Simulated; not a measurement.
# Ti10Rh2Sb4, r2SCAN: a self-consistent calculation at fixed positions

Program: an electronic-structure code (development build), plane waves with its own PAW datasets. The cell matches entry 1531573 of the Crystallography Open Database, at 0.976 times its volume per atom.

## Input

Lengths are in Å, energies in eV and positions fractional. Keys for the starting density, mixing and convergence are left out.

```yaml
crystal:
  lattice:
    - [0.0, 0.0, 5.270421]
    - [5.200004, -5.200004, 2.635211]
    - [5.200004, 5.200004, -2.635211]
  atoms:
    - { symbol: Ti, position: [0.2105, 0.8587, 0.2797] }
    - { symbol: Ti, position: [0.0692, 0.7203, 0.8587] }
    - { symbol: Ti, position: [0.7895, 0.1413, 0.7203] }
    - { symbol: Ti, position: [0.9308, 0.2797, 0.1413] }
    - { symbol: Ti, position: [0.2895, 0.2797, 0.8587] }
    - { symbol: Ti, position: [0.4308, 0.8587, 0.7203] }
    - { symbol: Ti, position: [0.7105, 0.7203, 0.1413] }
    - { symbol: Ti, position: [0.5692, 0.1413, 0.2797] }
    - { symbol: Ti, position: [0.75, 0.5, 0.5] }
    - { symbol: Ti, position: [0.25, 0.5, 0.5] }
    - { symbol: Rh, position: [0.25, 0.0, 0.0] }
    - { symbol: Rh, position: [0.75, 0.0, 0.0] }
    - { symbol: Sb, position: [0.6635, 0.5, 0.827] }
    - { symbol: Sb, position: [0.1635, 0.173, 0.5] }
    - { symbol: Sb, position: [0.3365, 0.5, 0.173] }
    - { symbol: Sb, position: [0.8365, 0.827, 0.5] }
kpoints:
  mp_grid: { grid: [4, 3, 3], shift: [0.0, 0.0, 0.0] }
magnetization:
  spin_polarized: false
scf:
  occupations: { method: methfessel_paxton, width: 0.2578 }
  lower_state_search: "off"
hamiltonian:
  pseudopotentials: { kind: paw }
  xc: r2scan
basis:
  ecutwfc: 500
```

## Result

- Free energy: -63880.0309 eV per cell, -3992.5019 eV per atom (its zero depends on the PAW datasets)
- Energy extrapolated to zero smearing: -63880.0184 eV per cell
- Valence electrons: 214
- k-points at the start of the run: 14
- Spin: not polarised

Electrons near each atom are the smooth valence density's integral over a sphere (radii in Å: Ti 1.40, Rh 1.40, Sb 1.40). The spheres may overlap, only waves up to 11 Å⁻¹ are summed, and the values aren't ionic charges.

| Atom | Electrons |
|---|---|
| Ti 1 | 10.86 |
| Ti 2 | 10.86 |
| Ti 3 | 10.86 |
| Ti 4 | 10.86 |
| Ti 5 | 10.86 |
| Ti 6 | 10.86 |
| Ti 7 | 10.86 |
| Ti 8 | 10.86 |
| Ti 9 | 11.03 |
| Ti 10 | 11.03 |
| Rh 11 | 16.61 |
| Rh 12 | 16.61 |
| Sb 13 | 13.43 |
| Sb 14 | 13.43 |
| Sb 15 | 13.43 |
| Sb 16 | 13.43 |

Long-wave Fourier components of the smooth valence density, as its integral over the cell times exp(-iG·r), in electrons:

| h k l | d, Å | Re | Im |
|---|---|---|---|
| 0 1 0 | 7.354 | 14.5 | 0.00 |
| 0 0 1 | 7.354 | 14.5 | 0.00 |
| 0 1 1 | 5.200 | 16.9 | 0.00 |
| 0 1 -1 | 5.200 | 16.9 | 0.00 |
| 0 2 0 | 3.677 | 12.4 | 0.00 |
| 0 0 2 | 3.677 | 12.4 | 0.00 |
| 1 2 0 | 3.487 | -12.7 | 0.00 |
| 1 2 -1 | 3.487 | 12.7 | 0.00 |
| 1 0 1 | 3.487 | -12.7 | 0.00 |
| 1 0 -2 | 3.487 | 12.7 | 0.00 |
| 1 1 1 | 3.487 | 12.7 | 0.00 |
| 1 1 -2 | 3.487 | -12.7 | 0.00 |
| 1 -1 0 | 3.487 | 12.7 | 0.00 |
| 1 -1 -1 | 3.487 | -12.7 | 0.00 |

This state isn't known to be the ground state.
